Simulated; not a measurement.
# GeAg2S4Ba, a composed functional: a self-consistent calculation at fixed positions

Program: an electronic-structure code (development build), plane waves with its own PAW datasets. The cell is strained, with displaced atoms. It was generated, and needn't be a real material.

## Input

Lengths are in Å, energies in eV and positions fractional. Keys for the starting density, mixing and convergence are left out.

```yaml
crystal:
  lattice:
    - [-3.441653, 3.453713, 4.050394]
    - [3.395754, -3.383339, 3.951367]
    - [3.450722, 3.392408, -3.990458]
  atoms:
    - { symbol: Ge, position: [0.477241, 0.487314, 0.01199] }
    - { symbol: Ag, position: [0.742235, 0.221217, 0.453753] }
    - { symbol: Ag, position: [0.265364, 0.775352, 0.493463] }
    - { symbol: S, position: [0.515085, 0.502778, 0.38958] }
    - { symbol: S, position: [0.531383, 0.871194, 0.058678] }
    - { symbol: S, position: [0.156725, 0.162393, 0.587349] }
    - { symbol: S, position: [0.889513, 0.534077, 0.05002] }
    - { symbol: Ba, position: [0.982559, 0.998929, 0.002603] }
kpoints:
  mp_grid: { grid: [2, 2, 3], shift: [0, 0, 0] }
magnetization:
  spin_polarized: false
scf:
  occupations: { method: fermi_dirac }
hamiltonian:
  pseudopotentials: { kind: paw }
  xc:
    exchange: pbe
    correlation: pbe
    exx: { coeff: 0.195, omega: 0.277 }
basis:
  ecutwfc: 420
```

## Result

The hybrid ran on the mesh above. Its free energy and density were then corrected to a 4×4×4 mesh, by adding the change that a PBE run showed between the two meshes.

- Free energy: -29049.7806 eV per cell, -3631.2226 eV per atom (its zero depends on the PAW datasets)
- Valence electrons: 86
- k-points at the start of the run: 8
- Spin: not polarised

Electrons near each atom are the smooth valence density's integral over a sphere (radii in Å: Ge 1.40, Ag 1.40, S 1.32, Ba 1.40). The spheres may overlap, only waves up to 11 Å⁻¹ are summed, and the values aren't ionic charges.

| Atom | Electrons |
|---|---|
| Ge 1 | 13.13 |
| Ag 2 | 18.29 |
| Ag 3 | 18.10 |
| S 4 | 5.40 |
| S 5 | 5.65 |
| S 6 | 5.41 |
| S 7 | 5.38 |
| Ba 8 | 7.37 |

Long-wave Fourier components of the smooth valence density, as the integral over the cell of the density times exp(-iG·r), in electrons:

| h k l | d, Å | Re | Im |
|---|---|---|---|
| 1 0 0 | 5.247 | -10.6 | -0.45 |
| 1 0 -1 | 5.231 | -9.79 | 0.45 |
| 0 1 0 | 5.172 | -3.33 | -0.33 |
| 0 1 -1 | 5.157 | -10.1 | 1.44 |
| 0 0 1 | 4.847 | -12.2 | -9.77 |
| 1 -1 0 | 4.834 | -10.3 | 2.53 |
| 1 1 -1 | 4.000 | -21.4 | 9.65 |
| 1 -1 -1 | 3.423 | 31.9 | -4.08 |
| 1 -1 1 | 3.423 | 33.0 | 4.92 |
| 2 0 -1 | 3.113 | 38.3 | 6.52 |
| 1 1 0 | 3.092 | 34.8 | -3.58 |
| 1 1 -2 | 3.079 | 36.8 | -14.8 |
| 0 2 -1 | 3.051 | 36.9 | 5.52 |
| 2 -1 0 | 2.877 | -6.67 | -7.54 |

This state isn't known to be the ground state.
